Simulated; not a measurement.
# TbRhIn5, r2SCAN: a self-consistent calculation at fixed positions

Program: an electronic-structure code (development build), plane waves with its own PAW datasets. The cell is a slab in vacuum. It was generated, and needn't be a real material.

## Input

Lengths are in Å, energies in eV and positions fractional. Keys for the starting density, mixing and convergence are left out.

```yaml
crystal:
  lattice:
    - [6.535745, 0.0, 0.0]
    - [-0.098419, 7.367218, 0.0]
    - [0.0, 0.0, 10.891412]
  atoms:
    - { symbol: Tb, position: [0.152125, 0.96456, 0.057753] }
    - { symbol: Rh, position: [0.090137, 0.486127, 0.075301] }
    - { symbol: In, position: [0.631729, 0.014152, 0.088586] }
    - { symbol: In, position: [0.861202, 0.271848, 0.219862] }
    - { symbol: In, position: [0.32841, 0.285338, 0.255536] }
    - { symbol: In, position: [0.852311, 0.669695, 0.237963] }
    - { symbol: In, position: [0.335307, 0.712273, 0.241264] }
kpoints:
  mp_grid: { grid: [3, 3, 1], shift: [0.5, 0.0, 0.0] }
magnetization:
  spin_polarized: false
scf:
  occupations: { method: cold, width: 0.0752 }
hamiltonian:
  pseudopotentials: { kind: paw }
  xc: r2scan
basis:
  ecutwfc: 500
```

## Result

- Free energy: -44421.8173 eV per cell, -6345.9739 eV per atom (its zero depends on the PAW datasets)
- Energy extrapolated to zero smearing: -44421.8128 eV per cell
- Valence electrons: 101
- k-points at the start of the run: 5
- Spin: not polarised

Electrons near each atom are the smooth valence density's integral over a sphere (radii in Å: Tb 1.40, Rh 1.40, In 1.40). The spheres may overlap, only waves up to 11 Å⁻¹ are summed, and the values aren't ionic charges.

| Atom | Electrons |
|---|---|
| Tb 1 | 16.73 |
| Rh 2 | 16.08 |
| In 3 | 11.42 |
| In 4 | 11.45 |
| In 5 | 11.32 |
| In 6 | 11.36 |
| In 7 | 11.38 |

Long-wave Fourier components of the smooth valence density, as the integral over the cell of the density times exp(-iG·r), in electrons:

| h k l | d, Å | Re | Im |
|---|---|---|---|
| 0 0 1 | 10.891 | 45.4 | -69.7 |
| 0 1 0 | 7.367 | -0.06 | -0.05 |
| 1 0 0 | 6.535 | 17.7 | -15.3 |
| 0 1 1 | 6.102 | 9.00 | 8.09 |
| 0 1 -1 | 6.102 | 10.9 | -6.15 |
| 1 0 1 | 5.604 | 8.88 | -18.1 |
| 1 0 -1 | 5.604 | 21.3 | -2.47 |
| 0 0 2 | 5.446 | -16.8 | -38.3 |
| 1 -1 0 | 4.922 | -15.1 | 2.21 |
| 1 1 0 | 4.857 | -8.90 | 2.14 |
| 1 -1 1 | 4.485 | -9.92 | 9.91 |
| 1 -1 -1 | 4.485 | -15.7 | -7.23 |
| 1 1 1 | 4.436 | -3.41 | 7.64 |
| 1 1 -1 | 4.436 | -5.85 | -4.49 |

This state isn't known to be the ground state. Spin polarisation was switched off, and a magnetic state may lie much lower.
